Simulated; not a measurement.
# PO2H4, a composed functional: a self-consistent calculation at fixed positions

Program: an electronic-structure code (development build), plane waves with its own PAW datasets. The system is an isolated atom, molecule or cluster in a periodic box.

## Input

Lengths are in Å, energies in eV and positions fractional. Keys for the starting density, mixing and convergence are left out.

```yaml
crystal:
  lattice:
    - [12.940807, 0.0, 0.0]
    - [0.0, 14.298686, 0.0]
    - [0.0, 0.0, 11.933291]
  atoms:
    - { symbol: P, position: [0.420281583, 0.480560949, 0.487869534] }
    - { symbol: O, position: [0.53747977, 0.41380319, 0.461219389] }
    - { symbol: H, position: [0.602437767, 0.437873686, 0.470396065] }
    - { symbol: H, position: [0.534560281, 0.359807606, 0.431128026] }
    - { symbol: O, position: [0.452530927, 0.58563519, 0.545516344] }
    - { symbol: H, position: [0.513930487, 0.611275059, 0.560726173] }
    - { symbol: H, position: [0.397562233, 0.640192394, 0.568871974] }
kpoints:
  mp_grid: { grid: [1, 1, 1], shift: [0.0, 0.0, 0.0] }
magnetization:
  spin_polarized: true
scf:
  occupations: { method: fermi_dirac }
hamiltonian:
  pseudopotentials: { kind: paw }
  xc: { exchange: { b88: 0.5, slater: 0.5 }, correlation: pbe }
basis:
  ecutwfc: 420
```

## Result

- Free energy: -1904.7442 eV per cell, -272.1063 eV per atom (its zero depends on the PAW datasets)
- Energy extrapolated to zero smearing: -1904.7304 eV per cell
- Valence electrons: 21
- k-points at the start of the run: 1
- Spin: collinear
- Total spin moment of the cell: about 1.0 μB

Electrons near each atom are the smooth valence density's integral over a sphere (radii in Å: P 1.39, O 0.95, H 0.66). The spheres may overlap, only waves up to 11 Å⁻¹ are summed, and the values aren't ionic charges. The spin moments are the program's own, from other spheres that don't overlap.

| Atom | Electrons | Spin moment, μB |
|---|---|---|
| P 1 | 5.22 | 0.06 |
| O 2 | 6.21 | 0.01 |
| H 3 | 1.17 | 0.00 |
| H 4 | 1.38 | 0.00 |
| O 5 | 6.08 | 0.02 |
| H 6 | 1.24 | 0.00 |
| H 7 | 0.77 | 0.06 |

Long-wave Fourier components of the smooth valence density, as its integral over the cell times exp(-iG·r), in electrons:

| h k l | d, Å | Re | Im |
|---|---|---|---|
| 0 1 0 | 14.299 | -17.8 | -0.28 |
| 1 0 0 | 12.941 | -18.9 | -2.67 |
| 0 0 1 | 11.933 | -19.4 | 0.11 |
| 1 1 0 | 9.595 | 18.0 | 2.67 |
| 1 -1 0 | 9.595 | 14.1 | 2.08 |
| 0 1 1 | 9.162 | 14.2 | 0.41 |
| 0 1 -1 | 9.162 | 18.8 | 0.30 |
| 1 0 1 | 8.773 | 18.5 | 2.31 |
| 1 0 -1 | 8.773 | 16.5 | 2.46 |
| 1 1 1 | 7.478 | -15.3 | -2.38 |
| 1 1 -1 | 7.478 | -18.1 | -2.59 |
| 1 -1 1 | 7.478 | -15.9 | -1.96 |
| 1 -1 -1 | 7.478 | -10.2 | -1.60 |
| 0 2 0 | 7.149 | 10.0 | 0.85 |

This state isn't known to be the ground state.
